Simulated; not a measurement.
# Mg8Ca4, a composed functional: a self-consistent calculation at fixed positions

Program: an electronic-structure code (development build), plane waves with its own PAW datasets. The cell is a slab in vacuum. It was generated, and needn't be a real material.

## Input

Lengths are in Å, energies in eV and positions fractional. Keys for the starting density, mixing and convergence are left out.

```yaml
crystal:
  lattice:
    - [6.267624, 0.0, 0.0]
    - [3.160819, -11.475358, 0.0]
    - [0.0, 0.0, 17.13566]
  atoms:
    - { symbol: Mg, position: [0.046937, 0.054204, 0.055693] }
    - { symbol: Mg, position: [0.263715, 0.63845, 0.194541] }
    - { symbol: Mg, position: [0.119648, 0.425873, 0.222925] }
    - { symbol: Mg, position: [0.205622, 0.786493, 0.028622] }
    - { symbol: Mg, position: [0.617675, 0.426015, 0.21801] }
    - { symbol: Mg, position: [0.367508, 0.899186, 0.168401] }
    - { symbol: Mg, position: [0.949586, 0.31272, 0.061413] }
    - { symbol: Mg, position: [0.893585, 0.905793, 0.167798] }
    - { symbol: Ca, position: [0.521997, 0.152121, 0.127572] }
    - { symbol: Ca, position: [0.778104, 0.62139, 0.087455] }
    - { symbol: Ca, position: [0.364139, 0.451458, 0.014435] }
    - { symbol: Ca, position: [0.036332, 0.128023, 0.251881] }
kpoints:
  mp_grid: { grid: [3, 2, 1], shift: [0.5, 0.0, 0.0] }
magnetization:
  spin_polarized: false
scf:
  occupations: { method: methfessel_paxton, width: 0.1019 }
  lower_state_search: "off"
hamiltonian:
  pseudopotentials: { kind: paw }
  xc: { exchange: r2scan, correlation: pbesol }
basis:
  ecutwfc: 500
```

## Result

- Free energy: -22720.8068 eV per cell, -1893.4006 eV per atom (its zero depends on the PAW datasets)
- Energy extrapolated to zero smearing: -22720.8071 eV per cell
- Valence electrons: 120
- k-points at the start of the run: 4
- Spin: not polarised

Electrons near each atom are the smooth valence density's integral over a sphere (radii in Å: Mg 1.40, Ca 1.40). The spheres may overlap, only waves up to 11 Å⁻¹ are summed, and the values aren't ionic charges.

| Atom | Electrons |
|---|---|
| Mg 1 | 8.81 |
| Mg 2 | 8.77 |
| Mg 3 | 8.73 |
| Mg 4 | 8.73 |
| Mg 5 | 8.74 |
| Mg 6 | 8.80 |
| Mg 7 | 8.75 |
| Mg 8 | 8.81 |
| Ca 9 | 8.29 |
| Ca 10 | 8.26 |
| Ca 11 | 8.24 |
| Ca 12 | 8.28 |

Long-wave Fourier components of the smooth valence density, as its integral over the cell times exp(-iG·r), in electrons:

| h k l | d, Å | Re | Im |
|---|---|---|---|
| 0 0 1 | 17.136 | 69.5 | -77.3 |
| 0 1 0 | 11.475 | -3.98 | -3.68 |
| 0 1 1 | 9.535 | -4.74 | 2.79 |
| 0 1 -1 | 9.535 | 2.69 | 0.67 |
| 0 0 2 | 8.568 | -8.12 | -63.8 |
| 0 1 2 | 6.865 | 4.65 | -1.46 |
| 0 1 -2 | 6.865 | -2.52 | 8.14 |
| 1 1 0 | 6.050 | 21.5 | -6.01 |
| 1 0 0 | 6.043 | 15.5 | -17.1 |
| 0 2 0 | 5.738 | 11.6 | 7.55 |
| 0 0 3 | 5.712 | -18.1 | -8.26 |
| 1 1 1 | 5.705 | 9.53 | -13.4 |
| 1 1 -1 | 5.705 | 17.3 | 7.33 |
| 1 0 1 | 5.699 | 0.61 | -18.8 |

This state isn't known to be the ground state.
